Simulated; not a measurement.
# Pr2Pd2K2O6, a composed functional: a self-consistent calculation at fixed positions

Program: an electronic-structure code (development build), plane waves with its own PAW datasets. The cell is a slab in vacuum. It was generated, and needn't be a real material.

## Input

Lengths are in Å, energies in eV and positions fractional. Keys for the starting density, mixing and convergence are left out.

```yaml
crystal:
  lattice:
    - [7.530762, 0.0, 0.0]
    - [1.306037, -8.715118, 0.0]
    - [0.0, 0.0, 19.1192797]
  atoms:
    - { symbol: Pr, position: [0.930429, 0.240058, 0.45370769] }
    - { symbol: Pr, position: [0.06471, 0.613321, 0.4478985] }
    - { symbol: Pd, position: [0.247767, 0.959583, 0.46308341] }
    - { symbol: Pd, position: [0.811365, 0.907866, 0.44457742] }
    - { symbol: K, position: [0.631294, 0.612279, 0.46647062] }
    - { symbol: K, position: [0.474275, 0.201185, 0.44821198] }
    - { symbol: O, position: [0.959531, 0.432028, 0.5388744] }
    - { symbol: O, position: [0.207665, 0.066604, 0.551245] }
    - { symbol: O, position: [0.866461, 0.791462, 0.52987829] }
    - { symbol: O, position: [0.305541, 0.768599, 0.53701388] }
    - { symbol: O, position: [0.764832, 0.058457, 0.5347763] }
    - { symbol: O, position: [0.349001, 0.435517, 0.55542258] }
kpoints:
  mp_grid: { grid: [3, 2, 1], shift: [0.0, 0.5, 0.0] }
magnetization:
  spin_polarized: false
scf:
  occupations: { method: cold, width: 0.0133 }
  lower_state_search: "off"
hamiltonian:
  pseudopotentials: { kind: paw }
  xc: { exchange: { b88: 0.17, slater: 0.83 }, correlation: lda }
efield:
  axis: 3
  dipole_correction: true
  amplitude: -0.17
basis:
  ecutwfc: 420
```

## Result

- Free energy: -33701.6699 eV per cell, -2808.4725 eV per atom (its zero depends on the PAW datasets)
- Energy extrapolated to zero smearing: -33701.6698 eV per cell
- Valence electrons: 116
- k-points at the start of the run: 3
- Spin: not polarised

Electrons near each atom are the smooth valence density's integral over a sphere (radii in Å: Pr 1.40, Pd 1.40, K 1.40, O 0.95). The spheres may overlap, only waves up to 11 Å⁻¹ are summed, and the values aren't ionic charges.

| Atom | Electrons |
|---|---|
| Pr 1 | 10.35 |
| Pr 2 | 10.31 |
| Pd 3 | 17.21 |
| Pd 4 | 17.29 |
| K 5 | 7.84 |
| K 6 | 7.86 |
| O 7 | 5.36 |
| O 8 | 5.31 |
| O 9 | 5.39 |
| O 10 | 5.24 |
| O 11 | 5.29 |
| O 12 | 5.17 |

Long-wave Fourier components of the smooth valence density, as its integral over the cell times exp(-iG·r), in electrons:

| h k l | d, Å | Re | Im |
|---|---|---|---|
| 0 0 1 | 19.119 | -110 | -12.7 |
| 0 0 2 | 9.560 | 92.1 | 22.5 |
| 0 1 0 | 8.715 | 21.5 | 9.52 |
| 0 1 1 | 7.930 | -18.3 | -14.8 |
| 0 1 -1 | 7.930 | -22.6 | -3.76 |
| 1 0 0 | 7.448 | 19.5 | -0.60 |
| 1 0 1 | 6.940 | -13.8 | -2.80 |
| 1 0 -1 | 6.940 | -22.7 | 4.16 |
| 0 1 2 | 6.440 | 13.6 | 18.7 |
| 0 1 -2 | 6.440 | 21.5 | -1.61 |
| 0 0 3 | 6.373 | -67.3 | -27.7 |
| 1 1 0 | 6.128 | -1.24 | 3.37 |
| 1 0 2 | 5.875 | 7.11 | 5.07 |
| 1 0 -2 | 5.875 | 22.8 | -6.81 |

This state isn't known to be the ground state.
